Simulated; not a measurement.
# OPAsCH5, a composed functional: a self-consistent calculation at fixed positions

Program: an electronic-structure code (development build), plane waves with its own PAW datasets. The system is an isolated atom, molecule or cluster in a periodic box.

## Input

Lengths are in Å, energies in eV and positions fractional. Keys for the starting density, mixing and convergence are left out.

```yaml
crystal:
  lattice:
    - [11.950783, 0.0, 0.0]
    - [0.0, 11.315691, 0.0]
    - [0.0, 0.0, 10.677684]
  atoms:
    - { symbol: O, position: [0.495808557, 0.386605083, 0.376144032] }
    - { symbol: P, position: [0.56624663, 0.519237414, 0.395517617] }
    - { symbol: As, position: [0.536660065, 0.53875256, 0.601734509] }
    - { symbol: C, position: [0.396688691, 0.622787992, 0.588301328], spin: 1.0 }
    - { symbol: H, position: [0.532105571, 0.330693145, 0.42811885] }
    - { symbol: H, position: [0.672069544, 0.471569892, 0.402777917] }
    - { symbol: H, position: [0.489276082, 0.418465967, 0.623855968] }
    - { symbol: H, position: [0.327930456, 0.563513446, 0.595981727] }
    - { symbol: H, position: [0.389647522, 0.669306855, 0.504770899] }
kpoints:
  mp_grid: { grid: [1, 1, 1], shift: [0, 0, 0] }
magnetization:
  spin_polarized: true
scf:
  occupations: { method: fermi_dirac }
hamiltonian:
  pseudopotentials: { kind: paw }
  xc:
    exchange: pbe
    correlation: pbe
    exx: [{ coeff: 0.372, omega: 0.769 }, { coeff: 0.091 }]
basis:
  ecutwfc: 420
```

## Result

- Free energy: -6508.4161 eV per cell, -723.1573 eV per atom (its zero depends on the PAW datasets)
- Valence electrons: 35
- k-points at the start of the run: 1
- Spin: collinear
- Total spin moment of the cell: about 1.0 μB

Electrons near each atom are the smooth valence density's integral over a sphere (radii in Å: O 0.95, P 1.39, As 1.40, C 1.06, H 0.66). The spheres may overlap, only waves up to 11 Å⁻¹ are summed, and the values aren't ionic charges. The spin moments are the program's own, from other spheres that don't overlap.

| Atom | Electrons | Spin moment, μB |
|---|---|---|
| O 1 | 5.92 | 0.00 |
| P 2 | 5.28 | 0.01 |
| As 3 | 14.56 | 0.00 |
| C 4 | 4.17 | 0.15 |
| H 5 | 1.11 | 0.00 |
| H 6 | 0.79 | 0.00 |
| H 7 | 0.72 | 0.01 |
| H 8 | 0.90 | 0.00 |
| H 9 | 0.94 | 0.00 |

Long-wave Fourier components of the smooth valence density, as its integral over the cell times exp(-iG·r), in electrons:

| h k l | d, Å | Re | Im |
|---|---|---|---|
| 1 0 0 | 11.951 | -31.0 | 2.15 |
| 0 1 0 | 11.316 | -29.5 | 2.71 |
| 0 0 1 | 10.678 | -26.6 | 3.96 |
| 1 1 0 | 8.217 | 27.7 | -4.52 |
| 1 -1 0 | 8.217 | 24.7 | -1.30 |
| 1 0 1 | 7.963 | 24.7 | -4.85 |
| 1 0 -1 | 7.963 | 22.2 | 2.10 |
| 0 1 1 | 7.766 | 16.2 | -6.77 |
| 0 1 -1 | 7.766 | 28.5 | 1.56 |
| 1 1 1 | 6.512 | -16.5 | 8.20 |
| 1 1 -1 | 6.512 | -25.9 | -0.68 |
| 1 -1 1 | 6.512 | -24.7 | 3.58 |
| 1 -1 -1 | 6.512 | -12.2 | -2.87 |
| 2 0 0 | 5.975 | 21.9 | -4.33 |

This state isn't known to be the ground state.
